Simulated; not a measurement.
# Li2Mn2O4, r2SCAN +U: a self-consistent calculation at fixed positions

Program: an electronic-structure code (development build), plane waves with its own PAW datasets. The cell is a known structure type with other elements put in, at an estimated volume. It was generated, and needn't be a real material.

## Input

Lengths are in Å, energies in eV and positions fractional. Keys for the starting density, mixing and convergence are left out.

```yaml
crystal:
  lattice:
    - [1.34419537, 0.77607149, 4.96183465]
    - [-1.34419537, 2.32821448, 0.0]
    - [1.34419537, 3.88035747, -4.96183465]
  atoms:
    - { symbol: Li, position: [0.0, 0.0, 0.0], spin: 0.0 }
    - { symbol: Li, position: [0.5, 0.0, 0.5], spin: 0.0 }
    - { symbol: Mn, position: [0.0, 0.5, 0.5], spin: 4.5 }
    - { symbol: Mn, position: [0.5, 0.5, 0.0], spin: 4.5 }
    - { symbol: O, position: [0.456, 0.228, 0.772], spin: 0.0 }
    - { symbol: O, position: [0.956, 0.228, 0.272], spin: 0.0 }
    - { symbol: O, position: [0.044, 0.772, 0.728], spin: 0.0 }
    - { symbol: O, position: [0.544, 0.772, 0.228], spin: 0.0 }
kpoints:
  mp_grid: { grid: [5, 8, 4], shift: [0.5, 0.0, 0.5] }
magnetization:
  spin_polarized: true
scf:
  occupations: { method: methfessel_paxton, width: 0.0101 }
hamiltonian:
  pseudopotentials: { kind: paw }
  xc: r2scan
  hubbard:
    projectors: all-electron-ortho-atomic
    sites: [{ species: Mn, l: d, u_eff: 2.77 }]
basis:
  ecutwfc: 500
```

## Result

- Free energy: -10491.7468 eV per cell, -1311.4684 eV per atom (its zero depends on the PAW datasets)
- Energy extrapolated to zero smearing: -10491.7468 eV per cell
- Valence electrons: 60
- k-points at the start of the run: 80 (the crystal's symmetry wasn't imposed)
- Spin: collinear
- Total spin moment of the cell: about 4.0 μB

Electrons near each atom are the smooth valence density's integral over a sphere (radii in Å: Li 1.40, Mn 1.40, O 0.95). The spheres may overlap, only waves up to 11 Å⁻¹ are summed, and the values aren't ionic charges. The spin moments are the program's own, from other spheres that don't overlap.

| Atom | Electrons | Spin moment, μB |
|---|---|---|
| Li 1 | 3.07 | 0.00 |
| Li 2 | 3.07 | 0.00 |
| Mn 3 | 17.54 | 1.61 |
| Mn 4 | 17.54 | 1.61 |
| O 5 | 6.02 | 0.04 |
| O 6 | 6.02 | 0.04 |
| O 7 | 6.02 | 0.04 |
| O 8 | 6.02 | 0.04 |

Long-wave Fourier components of the smooth valence density, as the integral over the cell of the density times exp(-iG·r), in electrons:

| h k l | d, Å | Re | Im |
|---|---|---|---|
| 1 0 -1 | 4.962 | -29.7 | 0.00 |
| 2 0 -2 | 2.481 | 10.8 | 0.00 |
| 1 -1 -2 | 2.364 | 0.12 | 0.00 |
| 1 1 0 | 2.364 | -0.12 | 0.00 |
| 0 1 0 | 2.300 | -11.9 | 0.00 |
| 1 0 1 | 2.300 | -11.8 | 0.00 |
| 0 1 2 | 2.300 | -11.9 | 0.00 |
| 1 -1 -1 | 2.222 | 6.26 | 0.00 |
| 0 0 2 | 2.222 | 6.17 | 0.00 |
| 1 1 1 | 2.222 | 6.26 | 0.00 |
| 2 0 0 | 1.974 | 28.1 | 0.00 |
| 1 1 -1 | 1.974 | 28.2 | 0.00 |
| 1 -1 -3 | 1.974 | 28.2 | 0.00 |
| 2 -1 -2 | 1.834 | -4.04 | 0.00 |

This state isn't known to be the ground state.
